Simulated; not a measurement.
# Pd4La2F8C2, LDA: a self-consistent calculation at fixed positions

Program: an electronic-structure code (development build), plane waves with its own PAW datasets. The cell is a stack of two films. It was generated, and needn't be a real material.

## Input

Lengths are in Å, energies in eV and positions fractional. Keys for the starting density, mixing and convergence are left out.

```yaml
crystal:
  lattice:
    - [6.778258, -0.022197, 0.08459]
    - [1.341221, 4.009839, 0.026346]
    - [0.155313, 0.029129, 12.386373]
  atoms:
    - { symbol: Pd, position: [0.960608, 0.158595, 0.189056] }
    - { symbol: Pd, position: [0.268288, 0.96458, 0.46074] }
    - { symbol: Pd, position: [0.837718, 0.708371, 0.062936] }
    - { symbol: Pd, position: [0.149804, 0.497449, 0.344803] }
    - { symbol: La, position: [0.392609, 0.406262, 0.126792] }
    - { symbol: La, position: [0.678598, 0.239914, 0.399438] }
    - { symbol: F, position: [0.929055, 0.149615, 0.919054] }
    - { symbol: F, position: [0.202258, 0.037412, 0.858329] }
    - { symbol: F, position: [0.708487, 0.977945, 0.661297] }
    - { symbol: F, position: [0.42291, 0.126999, 0.727409] }
    - { symbol: C, position: [0.074629, 0.271114, 0.906919] }
    - { symbol: C, position: [0.585509, 0.858556, 0.69683] }
    - { symbol: F, position: [0.021129, 0.476002, 0.794046] }
    - { symbol: F, position: [0.089612, 0.944005, 0.60748] }
    - { symbol: F, position: [0.612322, 0.693263, 0.782226] }
    - { symbol: F, position: [0.518424, 0.734798, 0.602224] }
kpoints:
  mp_grid: { grid: [3, 5, 2], shift: [0.5, 0.5, 0.5] }
magnetization:
  spin_polarized: false
scf:
  occupations: { method: fermi_dirac }
  lower_state_search: "off"
hamiltonian:
  pseudopotentials: { kind: paw }
  xc: lda
basis:
  ecutwfc: 420
```

## Result

- Free energy: -46353.2351 eV per cell, -2897.0772 eV per atom (its zero depends on the PAW datasets)
- Energy extrapolated to zero smearing: -46353.1273 eV per cell
- Valence electrons: 158
- k-points at the start of the run: 15
- Spin: not polarised

Electrons near each atom are the smooth valence density's integral over a sphere (radii in Å: Pd 1.40, La 1.40, F 0.96, C 1.06). The spheres may overlap, only waves up to 11 Å⁻¹ are summed, and the values aren't ionic charges.

| Atom | Electrons |
|---|---|
| Pd 1 | 17.03 |
| Pd 2 | 17.03 |
| Pd 3 | 16.97 |
| Pd 4 | 17.08 |
| La 5 | 8.02 |
| La 6 | 8.01 |
| F 7 | 6.96 |
| F 8 | 6.98 |
| F 9 | 7.07 |
| F 10 | 6.86 |
| C 11 | 5.67 |
| C 12 | 7.06 |
| F 13 | 6.65 |
| F 14 | 6.55 |
| F 15 | 6.94 |
| F 16 | 6.78 |

Long-wave Fourier components of the smooth valence density, as its integral over the cell times exp(-iG·r), in electrons:

| h k l | d, Å | Re | Im |
|---|---|---|---|
| 0 0 1 | 12.383 | -5.16 | -5.97 |
| 1 0 0 | 6.434 | 23.5 | -8.89 |
| 0 0 2 | 6.192 | -7.09 | -1.82 |
| 1 0 1 | 5.762 | 15.5 | 3.29 |
| 1 0 -1 | 5.658 | 27.2 | 45.0 |
| 1 0 2 | 4.512 | 25.8 | 6.88 |
| 1 0 -2 | 4.413 | -26.5 | -12.2 |
| 0 0 3 | 4.128 | -4.57 | -22.4 |
| 1 1 0 | 4.019 | -12.0 | -17.4 |
| 0 1 0 | 4.014 | 16.9 | -2.00 |
| 1 1 1 | 3.844 | 6.98 | -11.2 |
| 0 1 1 | 3.824 | -26.3 | 11.8 |
| 0 1 -1 | 3.813 | 0.15 | -23.2 |
| 1 1 -1 | 3.802 | -23.3 | 15.9 |

This state isn't known to be the ground state.
